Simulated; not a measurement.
# S2TlCo2, a composed functional: a self-consistent calculation at fixed positions

Program: an electronic-structure code (development build), plane waves with its own PAW datasets. The cell is strained, with displaced atoms. It was generated, and needn't be a real material.

## Input

Lengths are in Å, energies in eV and positions fractional. Keys for the starting density, mixing and convergence are left out.

```yaml
crystal:
  lattice:
    - [0.066184, 3.811625, 0.01558]
    - [3.498826, 0.066184, -0.007023]
    - [1.794666, 1.911926, -6.085281]
  atoms:
    - { symbol: S, position: [0.346794, 0.354808, 0.285559] }
    - { symbol: S, position: [0.685388, 0.695288, 0.684799] }
    - { symbol: Tl, position: [0.995581, 0.979188, 0.016829] }
    - { symbol: Co, position: [0.740895, 0.260424, 0.502596] }
    - { symbol: Co, position: [0.25013, 0.744839, 0.50809] }
kpoints:
  mp_grid: { grid: [5, 5, 3], shift: [0.0, 0.0, 0.0] }
magnetization:
  spin_polarized: false
scf:
  occupations: { method: fermi_dirac }
  lower_state_search: "off"
hamiltonian:
  pseudopotentials: { kind: paw }
  xc: { exchange: b88, correlation: pbe }
basis:
  ecutwfc: 420
```

## Result

- Free energy: -23566.8817 eV per cell, -4713.3763 eV per atom (its zero depends on the PAW datasets)
- Energy extrapolated to zero smearing: -23566.7961 eV per cell
- Valence electrons: 59
- k-points at the start of the run: 38
- Spin: not polarised

Electrons near each atom are the smooth valence density's integral over a sphere (radii in Å: S 1.32, Tl 1.40, Co 1.39). The spheres may overlap, only waves up to 11 Å⁻¹ are summed, and the values aren't ionic charges.

| Atom | Electrons |
|---|---|
| S 1 | 5.56 |
| S 2 | 5.93 |
| Tl 3 | 11.23 |
| Co 4 | 17.49 |
| Co 5 | 17.37 |

Long-wave Fourier components of the smooth valence density, as the integral over the cell of the density times exp(-iG·r), in electrons:

| h k l | d, Å | Re | Im |
|---|---|---|---|
| 0 0 1 | 6.089 | -23.5 | -0.37 |
| 1 0 0 | 3.645 | 4.16 | 0.54 |
| 1 0 1 | 3.627 | 4.84 | -0.60 |
| 0 1 1 | 3.365 | 4.34 | 0.42 |
| 0 1 0 | 3.357 | 3.43 | 1.47 |
| 0 0 2 | 3.045 | 28.0 | -4.00 |
| 1 0 -1 | 2.790 | 11.0 | -0.01 |
| 1 0 2 | 2.766 | 8.73 | -0.73 |
| 0 1 2 | 2.655 | 9.29 | -0.35 |
| 0 1 -1 | 2.644 | 11.1 | 0.43 |
| 1 1 1 | 2.624 | -13.7 | 0.15 |
| 1 -1 0 | 2.531 | -13.5 | -1.39 |
| 1 1 0 | 2.412 | 25.7 | 1.56 |
| 1 1 2 | 2.408 | 27.1 | -1.46 |

This state isn't known to be the ground state. Spin polarisation was switched off, and a magnetic state may lie much lower.
